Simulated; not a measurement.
# NSc, r2SCAN: a self-consistent calculation at fixed positions

Program: an electronic-structure code (development build), plane waves with its own PAW datasets. The cell is a known structure type with other elements put in, at an estimated volume. It was generated, and needn't be a real material.

## Input

Lengths are in Å, energies in eV and positions fractional. Keys for the starting density, mixing and convergence are left out.

```yaml
crystal:
  lattice:
    - [0.0, 2.356909, 2.356909]
    - [2.356909, 0.0, 2.356909]
    - [2.356909, 2.356909, 0.0]
  atoms:
    - { symbol: "N", position: [0.5, 0.5, 0.5] }
    - { symbol: Sc, position: [0.0, 0.0, 0.0] }
kpoints:
  mp_grid: { grid: [7, 7, 7], shift: [0.0, 0.0, 0.0] }
magnetization:
  spin_polarized: false
scf:
  occupations: { method: fermi_dirac, width: 0.0349 }
  lower_state_search: "off"
hamiltonian:
  pseudopotentials: { kind: paw }
  xc: r2scan
basis:
  ecutwfc: 500
```

## Result

- Free energy: -2529.5086 eV per cell, -1264.7543 eV per atom (its zero depends on the PAW datasets)
- Energy extrapolated to zero smearing: -2529.5086 eV per cell
- Valence electrons: 16
- k-points at the start of the run: 20
- Spin: not polarised

Electrons near each atom are the smooth valence density's integral over a sphere (radii in Å: N 1.02, Sc 1.40). The spheres may overlap, only waves up to 11 Å⁻¹ are summed, and the values aren't ionic charges.

| Atom | Electrons |
|---|---|
| N 1 | 4.83 |
| Sc 2 | 9.57 |

Long-wave Fourier components of the smooth valence density, as its integral over the cell times exp(-iG·r), in electrons:

| h k l | d, Å | Re | Im |
|---|---|---|---|
| 0 0 1 | 2.721 | 2.54 | 0.00 |
| 0 1 0 | 2.721 | 2.54 | 0.00 |
| 1 0 0 | 2.721 | 2.54 | 0.00 |
| 1 1 1 | 2.721 | 2.54 | 0.00 |
| 0 1 1 | 2.357 | 7.69 | 0.00 |
| 1 0 1 | 2.357 | 7.69 | 0.00 |
| 1 1 0 | 2.357 | 7.69 | 0.00 |
| 0 1 -1 | 1.667 | 4.30 | 0.00 |
| 1 0 -1 | 1.667 | 4.30 | 0.00 |
| 1 1 2 | 1.667 | 4.30 | 0.00 |
| 1 2 1 | 1.667 | 4.30 | 0.00 |
| 1 -1 0 | 1.667 | 4.30 | 0.00 |
| 2 1 1 | 1.667 | 4.30 | 0.00 |
| 0 1 2 | 1.421 | 1.28 | 0.00 |

This state isn't known to be the ground state.
